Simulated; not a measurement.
# Si2LuRh2, r2SCAN: a self-consistent calculation at fixed positions

Program: an electronic-structure code (development build), plane waves with its own PAW datasets. The cell is strained, with displaced atoms. It was generated, and needn't be a real material.

## Input

Lengths are in Å, energies in eV and positions fractional. Keys for the starting density, mixing and convergence are left out.

```yaml
crystal:
  lattice:
    - [0.025847, 4.095274, 0.022813]
    - [3.860616, 0.025847, 0.064159]
    - [1.864495, 2.032564, -4.908268]
  atoms:
    - { symbol: Si, position: [0.446098, 0.376934, 0.244668] }
    - { symbol: Si, position: [0.690438, 0.595177, 0.721601] }
    - { symbol: Lu, position: [0.019121, 0.019372, 0.971874] }
    - { symbol: Rh, position: [0.754442, 0.24501, 0.47146] }
    - { symbol: Rh, position: [0.256861, 0.733977, 0.503366] }
kpoints:
  mp_grid: { grid: [5, 5, 4], shift: [0.0, 0.5, 0.0] }
magnetization:
  spin_polarized: false
scf:
  occupations: { method: fermi_dirac, width: 0.0288 }
  lower_state_search: "off"
hamiltonian:
  pseudopotentials: { kind: paw }
  xc: r2scan
basis:
  ecutwfc: 500
```

## Result

- Free energy: -28856.6750 eV per cell, -5771.3350 eV per atom (its zero depends on the PAW datasets)
- Energy extrapolated to zero smearing: -28856.6722 eV per cell
- Valence electrons: 67
- k-points at the start of the run: 51
- Spin: not polarised

Electrons near each atom are the smooth valence density's integral over a sphere (radii in Å: Si 1.40, Lu 1.40, Rh 1.40). The spheres may overlap, only waves up to 11 Å⁻¹ are summed, and the values aren't ionic charges.

| Atom | Electrons |
|---|---|
| Si 1 | 4.38 |
| Si 2 | 4.27 |
| Lu 3 | 22.86 |
| Rh 4 | 16.94 |
| Rh 5 | 16.84 |

Long-wave Fourier components of the smooth valence density, as its integral over the cell times exp(-iG·r), in electrons:

| h k l | d, Å | Re | Im |
|---|---|---|---|
| 0 0 1 | 4.949 | -7.64 | 1.47 |
| 1 0 0 | 3.799 | 16.6 | -1.18 |
| 1 0 1 | 3.769 | 19.8 | 1.97 |
| 0 1 0 | 3.635 | 15.3 | -2.62 |
| 0 1 1 | 3.557 | 15.3 | 0.42 |
| 1 1 1 | 2.826 | -2.04 | -3.80 |
| 1 -1 0 | 2.791 | -2.23 | 1.14 |
| 1 0 -1 | 2.583 | 14.0 | -4.88 |
| 1 0 2 | 2.556 | 12.2 | 2.87 |
| 0 1 -1 | 2.549 | 18.1 | -4.58 |
| 1 1 0 | 2.488 | 32.7 | -3.08 |
| 0 0 2 | 2.475 | 30.2 | 7.73 |
| 0 1 2 | 2.469 | 18.3 | 4.35 |
| 1 -1 1 | 2.448 | 32.0 | 2.32 |

This state isn't known to be the ground state.
